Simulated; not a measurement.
# VIr3, PBE: a self-consistent calculation at fixed positions

Program: an electronic-structure code (development build), plane waves with its own PAW datasets. The cell is strained, with displaced atoms. It was generated, and needn't be a real material.

## Input

Lengths are in Å, energies in eV and positions fractional. Keys for the starting density, mixing and convergence are left out.

```yaml
crystal:
  lattice:
    - [3.69646, -0.012919, -0.032997]
    - [-0.012919, 3.793747, -0.021511]
    - [-0.032997, -0.021511, 3.860053]
  atoms:
    - { symbol: V, position: [0.039929, 0.998395, 0.999478] }
    - { symbol: Ir, position: [0.918273, 0.428384, 0.517248] }
    - { symbol: Ir, position: [0.467385, 0.004403, 0.544038] }
    - { symbol: Ir, position: [0.504614, 0.496503, 0.053412] }
kpoints:
  mp_grid: { grid: [5, 5, 5], shift: [0.0, 0.0, 0.5] }
magnetization:
  spin_polarized: false
scf:
  occupations: { method: fermi_dirac }
  lower_state_search: "off"
hamiltonian:
  pseudopotentials: { kind: paw }
  xc: pbe
basis:
  ecutwfc: 420
```

## Result

- Free energy: -38718.2262 eV per cell, -9679.5565 eV per atom (its zero depends on the PAW datasets)
- Energy extrapolated to zero smearing: -38718.1790 eV per cell
- Valence electrons: 64
- k-points at the start of the run: 63
- Spin: not polarised

Electrons near each atom are the smooth valence density's integral over a sphere (radii in Å: V 1.40, Ir 1.40). The spheres may overlap, only waves up to 11 Å⁻¹ are summed, and the values aren't ionic charges.

| Atom | Electrons |
|---|---|
| V 1 | 12.79 |
| Ir 2 | 16.62 |
| Ir 3 | 16.54 |
| Ir 4 | 16.45 |

Long-wave Fourier components of the smooth valence density, as its integral over the cell times exp(-iG·r), in electrons:

| h k l | d, Å | Re | Im |
|---|---|---|---|
| 0 0 1 | 3.859 | -2.51 | 0.68 |
| 0 1 0 | 3.793 | -1.13 | -5.74 |
| 1 0 0 | 3.696 | -3.82 | 1.34 |
| 0 1 -1 | 2.721 | -1.77 | -0.57 |
| 1 0 -1 | 2.693 | -0.39 | -5.70 |
| 0 1 1 | 2.690 | -0.88 | 8.49 |
| 1 -1 0 | 2.657 | -1.16 | -4.98 |
| 1 0 1 | 2.646 | -0.12 | -2.82 |
| 1 1 0 | 2.638 | 2.52 | -10.5 |
| 1 1 -1 | 2.199 | 21.5 | 9.38 |
| 1 -1 -1 | 2.193 | 24.7 | 4.58 |
| 1 -1 1 | 2.184 | 25.3 | -4.66 |
| 1 1 1 | 2.157 | 22.7 | 0.60 |
| 0 0 2 | 1.930 | 19.2 | -7.17 |

This state isn't known to be the ground state.
